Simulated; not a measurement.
# Cd2Br4N4, BLYP: a self-consistent calculation at fixed positions

Program: an electronic-structure code (development build), plane waves with its own PAW datasets. The cell is a crystal's, with a point defect. It was generated, and needn't be a real material.

## Input

Lengths are in Å, energies in eV and positions fractional. Keys for the starting density, mixing and convergence are left out.

```yaml
crystal:
  lattice:
    - [4.23901, 4.074538, 0.009185]
    - [4.157671, -3.9932, -0.044779]
    - [0.034387, -0.052133, -8.139493]
  atoms:
    - { symbol: Cd, position: [0.948341, 0.01187, 0.989879] }
    - { symbol: Cd, position: [0.03702, 0.986368, 0.52616] }
    - { symbol: Br, position: [0.267265, 0.762176, 0.987194] }
    - { symbol: "N", position: [0.256496, 0.763329, 0.505013] }
    - { symbol: "N", position: [0.723735, 0.212883, 0.98338] }
    - { symbol: "N", position: [0.782734, 0.256899, 0.488231] }
    - { symbol: Br, position: [0.175804, 0.239992, 0.297281] }
    - { symbol: Br, position: [0.261957, 0.230829, 0.74792] }
    - { symbol: "N", position: [0.750561, 0.748603, 0.223264] }
    - { symbol: Br, position: [0.787442, 0.770996, 0.755981] }
kpoints:
  mp_grid: { grid: [3, 3, 3], shift: [0.0, 0.5, 0.0] }
magnetization:
  spin_polarized: false
scf:
  occupations: { method: fermi_dirac }
  lower_state_search: "off"
hamiltonian:
  pseudopotentials: { kind: paw }
  xc: blyp
basis:
  ecutwfc: 420
```

## Result

- Free energy: -29236.8271 eV per cell, -2923.6827 eV per atom (its zero depends on the PAW datasets)
- Energy extrapolated to zero smearing: -29236.4553 eV per cell
- Valence electrons: 88
- k-points at the start of the run: 14
- Spin: not polarised

Electrons near each atom are the smooth valence density's integral over a sphere (radii in Å: Cd 1.40, Br 1.40, N 1.02). The spheres may overlap, only waves up to 11 Å⁻¹ are summed, and the values aren't ionic charges.

| Atom | Electrons |
|---|---|
| Cd 1 | 19.47 |
| Cd 2 | 19.31 |
| Br 3 | 6.07 |
| N 4 | 4.47 |
| N 5 | 4.59 |
| N 6 | 4.20 |
| Br 7 | 5.90 |
| Br 8 | 5.91 |
| N 9 | 4.06 |
| Br 10 | 5.98 |

Long-wave Fourier components of the smooth valence density, as its integral over the cell times exp(-iG·r), in electrons:

| h k l | d, Å | Re | Im |
|---|---|---|---|
| 0 0 1 | 8.139 | 0.77 | 6.82 |
| 1 0 0 | 5.875 | 36.4 | -0.20 |
| 0 1 0 | 5.760 | 38.1 | 0.32 |
| 1 0 -1 | 4.772 | -3.51 | 8.51 |
| 1 0 1 | 4.755 | -1.81 | 12.9 |
| 0 1 1 | 4.736 | 0.36 | 5.30 |
| 0 1 -1 | 4.668 | 2.33 | -4.48 |
| 1 1 0 | 4.198 | 30.8 | -0.01 |
| 0 0 2 | 4.069 | 30.6 | 0.10 |
| 1 -1 0 | 4.033 | 29.2 | 2.35 |
| 1 1 1 | 3.744 | -3.11 | 11.9 |
| 1 1 -1 | 3.717 | 3.20 | 5.54 |
| 1 -1 -1 | 3.633 | -3.63 | 6.54 |
| 1 -1 1 | 3.595 | 2.10 | 12.8 |

This state isn't known to be the ground state.
